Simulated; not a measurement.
# Au6Ge2Sr2, r2SCAN: a self-consistent calculation at fixed positions

Program: an electronic-structure code (development build), plane waves with its own PAW datasets. The cell is a slab in vacuum. It was generated, and needn't be a real material.

## Input

Lengths are in Å, energies in eV and positions fractional. Keys for the starting density, mixing and convergence are left out.

```yaml
crystal:
  lattice:
    - [8.501602, 0.0, 0.0]
    - [0.090553, -6.406956, 0.0]
    - [0.0, 0.0, 20.22242012]
  atoms:
    - { symbol: Au, position: [0.28248, 0.500578, 0.53695203] }
    - { symbol: Au, position: [0.263568, 0.01836, 0.53329639] }
    - { symbol: Au, position: [0.54745, 0.99696, 0.43484283] }
    - { symbol: Au, position: [0.57264, 0.51081, 0.42368887] }
    - { symbol: Au, position: [0.861272, 0.254577, 0.45218379] }
    - { symbol: Au, position: [0.279739, 0.751491, 0.42032556] }
    - { symbol: Ge, position: [0.047166, 0.248999, 0.53386773] }
    - { symbol: Ge, position: [0.510547, 0.715442, 0.52445185] }
    - { symbol: Sr, position: [0.936678, 0.728997, 0.48784414] }
    - { symbol: Sr, position: [0.632171, 0.260242, 0.57967444] }
kpoints:
  mp_grid: { grid: [2, 3, 1], shift: [0.0, 0.5, 0.0] }
magnetization:
  spin_polarized: false
scf:
  occupations: { method: fermi_dirac }
  lower_state_search: "off"
hamiltonian:
  pseudopotentials: { kind: paw }
  xc: r2scan
efield:
  axis: 3
  dipole_correction: true
basis:
  ecutwfc: 500
```

## Result

- Free energy: -94695.1587 eV per cell, -9469.5159 eV per atom (its zero depends on the PAW datasets)
- Energy extrapolated to zero smearing: -94695.0417 eV per cell
- Valence electrons: 162
- k-points at the start of the run: 4
- Spin: not polarised

Electrons near each atom are the smooth valence density's integral over a sphere (radii in Å: Au 1.40, Ge 1.40, Sr 1.40). The spheres may overlap, only waves up to 11 Å⁻¹ are summed, and the values aren't ionic charges.

| Atom | Electrons |
|---|---|
| Au 1 | 17.90 |
| Au 2 | 17.86 |
| Au 3 | 17.76 |
| Au 4 | 17.77 |
| Au 5 | 17.90 |
| Au 6 | 17.78 |
| Ge 7 | 13.24 |
| Ge 8 | 13.06 |
| Sr 9 | 7.94 |
| Sr 10 | 7.93 |

Long-wave Fourier components of the smooth valence density, as its integral over the cell times exp(-iG·r), in electrons:

| h k l | d, Å | Re | Im |
|---|---|---|---|
| 0 0 1 | 20.222 | -151 | -13.6 |
| 0 0 2 | 10.111 | 119 | 22.3 |
| 1 0 0 | 8.501 | -28.2 | -19.5 |
| 1 0 1 | 7.837 | 31.2 | 27.4 |
| 1 0 -1 | 7.837 | 17.2 | 10.3 |
| 0 0 3 | 6.741 | -77.4 | -22.9 |
| 1 0 2 | 6.507 | -28.1 | -31.6 |
| 1 0 -2 | 6.507 | 0.69 | -2.77 |
| 0 1 0 | 6.407 | -4.62 | -0.83 |
| 0 1 1 | 6.108 | 12.9 | 1.35 |
| 0 1 -1 | 6.108 | -5.16 | 1.10 |
| 0 1 2 | 5.412 | -16.9 | -1.91 |
| 0 1 -2 | 5.412 | 12.9 | -2.38 |
| 1 0 3 | 5.282 | 22.0 | 30.7 |

This state isn't known to be the ground state.
